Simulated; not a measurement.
# Ir2O4, HSE06: a self-consistent calculation at fixed positions

Program: an electronic-structure code (development build), plane waves with its own PAW datasets. The cell is a known structure type with other elements put in, then strained and with its atoms displaced. It was generated, and needn't be a real material.

## Input

Lengths are in Å, energies in eV and positions fractional. Keys for the starting density, mixing and convergence are left out.

```yaml
crystal:
  lattice:
    - [4.393356, 0.100902, -0.071599]
    - [0.100902, 4.49636, 0.000653]
    - [-0.049502, 0.000451, 3.080458]
  atoms:
    - { symbol: Ir, position: [0.990361, 0.006594, 0.006025], spin: 1.0 }
    - { symbol: Ir, position: [0.501017, 0.482203, 0.50237], spin: 1.0 }
    - { symbol: O, position: [0.303299, 0.3062, 0.986651], spin: 0.0 }
    - { symbol: O, position: [0.199087, 0.806948, 0.509091], spin: 0.0 }
    - { symbol: O, position: [0.683423, 0.692779, 0.9773], spin: 0.0 }
    - { symbol: O, position: [0.803102, 0.194, 0.470907], spin: 0.0 }
kpoints:
  mp_grid: { grid: [4, 4, 6], shift: [0, 0, 0] }
magnetization:
  spin_polarized: true
scf:
  occupations: { method: fermi_dirac }
hamiltonian:
  pseudopotentials: { kind: paw }
  xc: hse06
basis:
  ecutwfc: 420
```

## Result

- Free energy: -26136.5691 eV per cell, -4356.0948 eV per atom (its zero depends on the PAW datasets)
- Energy extrapolated to zero smearing: -26136.5582 eV per cell
- Valence electrons: 58
- k-points at the start of the run: 52
- Spin: collinear
- Total spin moment of the cell: about 0.0 μB

Electrons near each atom are the smooth valence density's integral over a sphere (radii in Å: Ir 1.40, O 0.95). The spheres may overlap, only waves up to 11 Å⁻¹ are summed, and the values aren't ionic charges. The spin moments are the program's own, from other spheres that don't overlap.

| Atom | Electrons | Spin moment, μB |
|---|---|---|
| Ir 1 | 16.78 | -0.24 |
| Ir 2 | 17.02 | 0.23 |
| O 3 | 5.86 | -0.05 |
| O 4 | 5.86 | 0.03 |
| O 5 | 5.82 | -0.05 |
| O 6 | 5.99 | 0.05 |

Long-wave Fourier components of the smooth valence density, as its integral over the cell times exp(-iG·r), in electrons:

| h k l | d, Å | Re | Im |
|---|---|---|---|
| 0 1 0 | 4.493 | 0.05 | -1.95 |
| 1 0 0 | 4.388 | -0.51 | 0.64 |
| 1 1 0 | 3.213 | 23.0 | 0.88 |
| 0 0 1 | 3.079 | 0.09 | 0.23 |
| 1 -1 0 | 3.070 | 21.7 | 0.17 |
| 1 0 -1 | 2.560 | 10.4 | 1.32 |
| 0 1 1 | 2.542 | 9.80 | -0.41 |
| 0 1 -1 | 2.538 | 11.9 | 1.37 |
| 1 0 1 | 2.483 | 11.3 | -0.52 |
| 1 1 -1 | 2.249 | -12.1 | 0.44 |
| 0 2 0 | 2.246 | 3.21 | 0.96 |
| 1 -1 -1 | 2.200 | 11.4 | 0.85 |
| 1 1 1 | 2.198 | -11.5 | -1.88 |
| 2 0 0 | 2.194 | 3.10 | 0.40 |

This state isn't known to be the ground state.
